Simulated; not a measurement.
# Cl6B2, r2SCAN: a self-consistent calculation at fixed positions

Program: an electronic-structure code (development build), plane waves with its own PAW datasets. The cell is a known structure type with other elements put in, at an estimated volume. It was generated, and needn't be a real material.

## Input

Lengths are in Å, energies in eV and positions fractional. Keys for the starting density, mixing and convergence are left out.

```yaml
crystal:
  lattice:
    - [6.032217, 0.0, 0.0]
    - [-3.016109, 5.224055, 0.0]
    - [0.0, 0.0, 6.42862]
  atoms:
    - { symbol: Cl, position: [0.03, 0.37, 0.25] }
    - { symbol: Cl, position: [0.66, 0.03, 0.75] }
    - { symbol: Cl, position: [0.63, 0.66, 0.25] }
    - { symbol: Cl, position: [0.97, 0.63, 0.75] }
    - { symbol: Cl, position: [0.34, 0.97, 0.25] }
    - { symbol: Cl, position: [0.37, 0.34, 0.75] }
    - { symbol: B, position: [0.3333, 0.6667, 0.25] }
    - { symbol: B, position: [0.6666, 0.3333, 0.75] }
kpoints:
  mp_grid: { grid: [4, 4, 3], shift: [0.0, 0.0, 0.0] }
magnetization:
  spin_polarized: false
scf:
  occupations: { method: fermi_dirac }
  lower_state_search: "off"
hamiltonian:
  pseudopotentials: { kind: paw }
  xc: r2scan
basis:
  ecutwfc: 500
```

## Result

- Free energy: -6822.7552 eV per cell, -852.8444 eV per atom (its zero depends on the PAW datasets)
- Energy extrapolated to zero smearing: -6822.7552 eV per cell
- Valence electrons: 48
- k-points at the start of the run: 20
- Spin: not polarised

Electrons near each atom are the smooth valence density's integral over a sphere (radii in Å: Cl 1.28, B 1.15). The spheres may overlap, only waves up to 11 Å⁻¹ are summed, and the values aren't ionic charges.

| Atom | Electrons |
|---|---|
| Cl 1 | 6.29 |
| Cl 2 | 6.29 |
| Cl 3 | 6.29 |
| Cl 4 | 6.29 |
| Cl 5 | 6.29 |
| Cl 6 | 6.29 |
| B 7 | 3.12 |
| B 8 | 3.12 |

Long-wave Fourier components of the smooth valence density, as its integral over the cell times exp(-iG·r), in electrons:

| h k l | d, Å | Re | Im |
|---|---|---|---|
| 0 1 0 | 5.224 | -4.68 | 0.00 |
| 1 -1 0 | 5.224 | -4.69 | 0.00 |
| 1 0 0 | 5.224 | -4.69 | 0.00 |
| 0 1 1 | 4.054 | 5.89 | 0.00 |
| 0 1 -1 | 4.054 | -5.89 | 0.00 |
| 1 -1 1 | 4.054 | 5.89 | 0.00 |
| 1 -1 -1 | 4.054 | -5.89 | 0.00 |
| 1 0 1 | 4.054 | -5.89 | 0.00 |
| 1 0 -1 | 4.054 | 5.89 | 0.00 |
| 0 0 2 | 3.214 | -25.3 | 0.00 |
| 1 -2 0 | 3.016 | -7.72 | 0.00 |
| 1 1 0 | 3.016 | -7.72 | 0.00 |
| 2 -1 0 | 3.016 | -7.72 | 0.00 |
| 0 1 2 | 2.738 | 2.56 | 0.00 |

This state isn't known to be the ground state.
